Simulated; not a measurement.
# RhAs2, revPBE: a self-consistent calculation at fixed positions

Program: an electronic-structure code (development build), plane waves with its own PAW datasets. The cell is a known structure type with other elements put in, at an estimated volume. It was generated, and needn't be a real material.

## Input

Lengths are in Å, energies in eV and positions fractional. Keys for the starting density, mixing and convergence are left out.

```yaml
crystal:
  lattice:
    - [0.0, 2.98103012, 2.98103012]
    - [2.98103012, 0.0, 2.98103012]
    - [2.98103012, 2.98103012, 0.0]
  atoms:
    - { symbol: Rh, position: [0.0, 0.0, 0.0] }
    - { symbol: As, position: [0.25, 0.25, 0.25] }
    - { symbol: As, position: [0.75, 0.75, 0.75] }
kpoints:
  mp_grid: { grid: [5, 5, 5], shift: [0.0, 0.0, 0.0] }
magnetization:
  spin_polarized: false
scf:
  occupations: { method: fermi_dirac }
  lower_state_search: "off"
hamiltonian:
  pseudopotentials: { kind: paw }
  xc: revpbe
basis:
  ecutwfc: 420
```

## Result

- Free energy: -16129.6397 eV per cell, -5376.5466 eV per atom (its zero depends on the PAW datasets)
- Energy extrapolated to zero smearing: -16129.6097 eV per cell
- Valence electrons: 47
- k-points at the start of the run: 10
- Spin: not polarised

Electrons near each atom are the smooth valence density's integral over a sphere (radii in Å: Rh 1.40, As 1.40). The spheres may overlap, only waves up to 11 Å⁻¹ are summed, and the values aren't ionic charges.

| Atom | Electrons |
|---|---|
| Rh 1 | 16.52 |
| As 2 | 14.10 |
| As 3 | 14.10 |

Long-wave Fourier components of the smooth valence density, as the integral over the cell of the density times exp(-iG·r), in electrons:

| h k l | d, Å | Re | Im |
|---|---|---|---|
| 0 0 1 | 3.442 | 11.9 | 0.00 |
| 0 1 0 | 3.442 | 11.9 | 0.00 |
| 1 0 0 | 3.442 | 11.9 | 0.00 |
| 1 1 1 | 3.442 | 11.9 | 0.00 |
| 0 1 1 | 2.981 | -9.27 | 0.00 |
| 1 0 1 | 2.981 | -9.27 | 0.00 |
| 1 1 0 | 2.981 | -9.27 | 0.00 |
| 0 1 -1 | 2.108 | 22.2 | 0.00 |
| 1 0 -1 | 2.108 | 22.2 | 0.00 |
| 1 1 2 | 2.108 | 22.2 | 0.00 |
| 1 2 1 | 2.108 | 22.2 | 0.00 |
| 1 -1 0 | 2.108 | 22.2 | 0.00 |
| 2 1 1 | 2.108 | 22.2 | 0.00 |
| 0 1 2 | 1.798 | 5.47 | 0.00 |

This state isn't known to be the ground state.
